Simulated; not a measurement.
# Te3, r2SCAN: a self-consistent calculation at fixed positions

Program: an electronic-structure code (development build), plane waves with its own PAW datasets. The cell matches entry 1533530 of the Crystallography Open Database, at 0.993 times its volume per atom.

## Input

Lengths are in Å, energies in eV and positions fractional. Keys for the starting density, mixing and convergence are left out.

```yaml
crystal:
  lattice:
    - [4.22430235, 2.36571307, 0.0]
    - [4.22430235, -2.36571307, 0.0]
    - [-0.13014814, 0.0, -3.94819274]
  atoms:
    - { symbol: Te, position: [0.324, 0.324, 0.325] }
    - { symbol: Te, position: [0.676, 0.676, 0.675] }
    - { symbol: Te, position: [0.0, 0.0, 0.0] }
kpoints:
  mp_grid: { grid: [4, 4, 5], shift: [0.0, 0.0, 0.5] }
magnetization:
  spin_polarized: false
scf:
  occupations: { method: cold, width: 0.1081 }
  lower_state_search: "off"
hamiltonian:
  pseudopotentials: { kind: paw }
  xc: r2scan
basis:
  ecutwfc: 500
```

## Result

- Free energy: -20983.6262 eV per cell, -6994.5421 eV per atom (its zero depends on the PAW datasets)
- Energy extrapolated to zero smearing: -20983.6264 eV per cell
- Valence electrons: 48
- k-points at the start of the run: 27
- Spin: not polarised

Electrons near each atom are the smooth valence density's integral over a sphere (radii in Å: Te 1.40). The spheres may overlap, only waves up to 11 Å⁻¹ are summed, and the values aren't ionic charges.

| Atom | Electrons |
|---|---|
| Te 1 | 14.06 |
| Te 2 | 14.06 |
| Te 3 | 14.06 |

Long-wave Fourier components of the smooth valence density, as its integral over the cell times exp(-iG·r), in electrons:

| h k l | d, Å | Re | Im |
|---|---|---|---|
| 1 1 0 | 4.222 | -2.30 | 0.00 |
| 0 1 0 | 4.128 | 1.20 | 0.00 |
| 1 0 0 | 4.128 | 1.20 | 0.00 |
| 0 0 1 | 3.948 | 1.03 | 0.00 |
| 1 1 -1 | 2.932 | 1.04 | 0.00 |
| 0 1 -1 | 2.876 | 27.0 | 0.00 |
| 1 0 -1 | 2.876 | 27.0 | 0.00 |
| 1 1 1 | 2.837 | 26.4 | 0.00 |
| 0 1 1 | 2.830 | -1.64 | 0.00 |
| 1 0 1 | 2.830 | -1.64 | 0.00 |
| 1 2 0 | 2.419 | 22.5 | 0.00 |
| 2 1 0 | 2.419 | 22.5 | 0.00 |
| 1 -1 0 | 2.366 | 22.2 | 0.00 |
| 2 2 0 | 2.111 | 2.78 | 0.00 |

This state isn't known to be the ground state.
